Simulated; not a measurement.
# NiZn3N, HSE06: a self-consistent calculation at fixed positions

Program: an electronic-structure code (development build), plane waves with its own PAW datasets. The cell is a known structure type with other elements put in, then strained and with its atoms displaced. It was generated, and needn't be a real material.

## Input

Lengths are in Å, energies in eV and positions fractional. Keys for the starting density, mixing and convergence are left out.

```yaml
crystal:
  lattice:
    - [3.87756, -0.024234, 0.052793]
    - [-0.024234, 3.83372, 0.018976]
    - [0.052793, 0.018976, 3.898454]
  atoms:
    - { symbol: Ni, position: [0.992622, 0.005027, 0.992775], spin: 2.0 }
    - { symbol: Zn, position: [0.003805, 0.49274, 0.497058] }
    - { symbol: Zn, position: [0.504321, 0.002568, 0.495207] }
    - { symbol: Zn, position: [0.502963, 0.499416, 0.996925] }
    - { symbol: "N", position: [0.505829, 0.504995, 0.498592] }
kpoints:
  mp_grid: { grid: [5, 5, 5], shift: [0, 0, 0] }
magnetization:
  spin_polarized: true
scf:
  occupations: { method: gaussian, width: 0.1185 }
hamiltonian:
  pseudopotentials: { kind: paw }
  xc: hse06
basis:
  ecutwfc: 420
```

## Result

- Free energy: -16175.7242 eV per cell, -3235.1448 eV per atom (its zero depends on the PAW datasets)
- Energy extrapolated to zero smearing: -16175.7174 eV per cell
- Valence electrons: 59
- k-points at the start of the run: 63
- Spin: collinear, with every site's spin moment under 0.01 μB

Electrons near each atom are the smooth valence density's integral over a sphere (radii in Å: Ni 1.38, Zn 1.40, N 1.02). The spheres may overlap, only waves up to 11 Å⁻¹ are summed, and the values aren't ionic charges.

| Atom | Electrons |
|---|---|
| Ni 1 | 17.66 |
| Zn 2 | 11.89 |
| Zn 3 | 11.96 |
| Zn 4 | 11.87 |
| N 5 | 5.15 |

Long-wave Fourier components of the smooth valence density, as its integral over the cell times exp(-iG·r), in electrons:

| h k l | d, Å | Re | Im |
|---|---|---|---|
| 0 0 1 | 3.897 | 1.72 | 0.38 |
| 1 0 0 | 3.876 | 1.72 | 1.06 |
| 0 1 0 | 3.833 | 1.73 | -0.99 |
| 1 0 1 | 2.787 | 8.30 | 1.19 |
| 0 1 1 | 2.747 | 8.26 | 0.32 |
| 1 -1 0 | 2.743 | 8.25 | 1.48 |
| 0 1 -1 | 2.719 | 8.19 | -0.42 |
| 1 0 -1 | 2.712 | 8.20 | 0.05 |
| 1 1 0 | 2.708 | 8.20 | 0.02 |
| 1 -1 1 | 2.256 | 30.0 | 1.17 |
| 1 1 1 | 2.252 | 30.1 | 1.07 |
| 1 -1 -1 | 2.231 | 29.9 | -0.78 |
| 1 1 -1 | 2.197 | 29.6 | -0.88 |
| 0 0 2 | 1.949 | 31.2 | 1.83 |

This state isn't known to be the ground state.
